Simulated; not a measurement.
# Cs2I6, r2SCAN: a self-consistent calculation at fixed positions

Program: an electronic-structure code (development build), plane waves with its own PAW datasets. The cell is a crystal's, with a point defect. It was generated, and needn't be a real material.

## Input

Lengths are in Å, energies in eV and positions fractional. Keys for the starting density, mixing and convergence are left out.

```yaml
crystal:
  lattice:
    - [-4.403552, 4.405, 4.526678]
    - [4.408541, -4.417238, 4.543435]
    - [4.396522, 4.410209, -4.538582]
  atoms:
    - { symbol: Cs, position: [0.744907, 0.263124, 0.522243] }
    - { symbol: Cs, position: [0.239383, 0.72027, 0.484995] }
    - { symbol: I, position: [0.778171, 0.802654, 0.6002] }
    - { symbol: I, position: [0.809318, 0.216442, 0.996084] }
    - { symbol: I, position: [0.19263, 0.213766, 0.427816] }
    - { symbol: I, position: [0.206324, 0.78992, 0.000359] }
    - { symbol: I, position: [0.639755, 0.641908, 0.967696] }
    - { symbol: I, position: [0.33339, 0.324817, 0.014184] }
kpoints:
  mp_grid: { grid: [3, 3, 3], shift: [0.5, 0.0, 0.0] }
magnetization:
  spin_polarized: false
scf:
  occupations: { method: gaussian, width: 0.0219 }
  lower_state_search: "off"
hamiltonian:
  pseudopotentials: { kind: paw }
  xc: r2scan
basis:
  ecutwfc: 500
```

## Result

- Free energy: -56545.0628 eV per cell, -7068.1328 eV per atom (its zero depends on the PAW datasets)
- Energy extrapolated to zero smearing: -56545.0626 eV per cell
- Valence electrons: 120
- k-points at the start of the run: 14
- Spin: not polarised

Electrons near each atom are the smooth valence density's integral over a sphere (radii in Å: Cs 1.40, I 1.40). The spheres may overlap, only waves up to 11 Å⁻¹ are summed, and the values aren't ionic charges.

| Atom | Electrons |
|---|---|
| Cs 1 | 6.68 |
| Cs 2 | 6.69 |
| I 3 | 15.02 |
| I 4 | 15.02 |
| I 5 | 15.03 |
| I 6 | 15.04 |
| I 7 | 14.90 |
| I 8 | 14.90 |

Long-wave Fourier components of the smooth valence density, as its integral over the cell times exp(-iG·r), in electrons:

| h k l | d, Å | Re | Im |
|---|---|---|---|
| 0 1 -1 | 6.330 | 2.06 | -0.43 |
| 0 1 0 | 6.321 | -2.80 | -2.31 |
| 1 0 -1 | 6.314 | 5.85 | 0.54 |
| 1 0 0 | 6.313 | 0.69 | -1.23 |
| 1 -1 0 | 6.235 | 20.3 | 4.41 |
| 0 0 1 | 6.225 | 20.2 | 4.51 |
| 1 1 -1 | 4.535 | 28.6 | -1.79 |
| 1 -1 1 | 4.408 | -9.35 | -0.25 |
| 1 -1 -1 | 4.402 | -8.26 | -6.02 |
| 0 2 -1 | 3.672 | -2.00 | -0.12 |
| 1 1 -2 | 3.667 | -3.08 | -6.34 |
| 1 1 0 | 3.663 | 2.76 | -3.23 |
| 2 0 -1 | 3.663 | 1.20 | 8.09 |
| 1 -2 1 | 3.621 | -20.6 | 1.27 |

This state isn't known to be the ground state.
